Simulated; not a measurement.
# Bi4Se6, PBE: a self-consistent calculation at fixed positions

Program: an electronic-structure code (development build), plane waves with its own PAW datasets. The cell is a known structure type with other elements put in, then strained and with its atoms displaced. It was generated, and needn't be a real material.

## Input

Lengths are in Å, energies in eV and positions fractional. Keys for the starting density, mixing and convergence are left out.

```yaml
crystal:
  lattice:
    - [6.533982, -0.011094, 0.009779]
    - [-0.011094, 6.480968, -0.022505]
    - [0.009779, -0.022505, 6.51487]
  atoms:
    - { symbol: Bi, position: [0.75729, 0.745263, 0.744591] }
    - { symbol: Bi, position: [0.762613, 0.254031, 0.238624] }
    - { symbol: Bi, position: [0.254672, 0.256842, 0.745877] }
    - { symbol: Bi, position: [0.252648, 0.743332, 0.247316] }
    - { symbol: Se, position: [0.005729, 0.503236, 0.502199] }
    - { symbol: Se, position: [0.001433, 0.504658, 0.995418] }
    - { symbol: Se, position: [0.504979, 0.992725, 0.502657] }
    - { symbol: Se, position: [0.004999, 0.989855, 0.500983] }
    - { symbol: Se, position: [0.491644, 0.99469, 0.993799] }
    - { symbol: Se, position: [0.520118, 0.507587, 0.992346] }
kpoints:
  mp_grid: { grid: [3, 3, 3], shift: [0.0, 0.5, 0.5] }
magnetization:
  spin_polarized: false
scf:
  occupations: { method: fermi_dirac }
  lower_state_search: "off"
hamiltonian:
  pseudopotentials: { kind: paw }
  xc: pbe
basis:
  ecutwfc: 420
```

## Result

- Free energy: -82398.9385 eV per cell, -8239.8938 eV per atom (its zero depends on the PAW datasets)
- Energy extrapolated to zero smearing: -82398.8708 eV per cell
- Valence electrons: 156
- k-points at the start of the run: 14
- Spin: not polarised

Electrons near each atom are the smooth valence density's integral over a sphere (radii in Å: Bi 1.40, Se 1.40). The spheres may overlap, only waves up to 11 Å⁻¹ are summed, and the values aren't ionic charges.

| Atom | Electrons |
|---|---|
| Bi 1 | 12.85 |
| Bi 2 | 12.76 |
| Bi 3 | 12.77 |
| Bi 4 | 12.80 |
| Se 5 | 15.10 |
| Se 6 | 15.10 |
| Se 7 | 15.02 |
| Se 8 | 15.04 |
| Se 9 | 15.03 |
| Se 10 | 15.08 |

Long-wave Fourier components of the smooth valence density, as its integral over the cell times exp(-iG·r), in electrons:

| h k l | d, Å | Re | Im |
|---|---|---|---|
| 1 0 0 | 6.534 | 1.11 | 0.36 |
| 0 0 1 | 6.515 | 0.33 | 2.25 |
| 0 1 0 | 6.481 | -1.78 | 3.50 |
| 1 0 1 | 4.620 | -26.8 | 0.61 |
| 0 1 -1 | 4.611 | -26.7 | -0.50 |
| 1 -1 0 | 4.609 | -27.0 | -1.06 |
| 1 0 -1 | 4.606 | -26.6 | 3.08 |
| 1 1 0 | 4.593 | -27.0 | -1.86 |
| 0 1 1 | 4.579 | -26.8 | -1.39 |
| 1 -1 1 | 3.775 | 0.31 | 36.6 |
| 1 1 -1 | 3.759 | 2.74 | 35.2 |
| 1 -1 -1 | 3.750 | -3.15 | -39.2 |
| 1 1 1 | 3.749 | -0.22 | -42.5 |
| 2 0 0 | 3.267 | 34.4 | -1.22 |

This state isn't known to be the ground state.
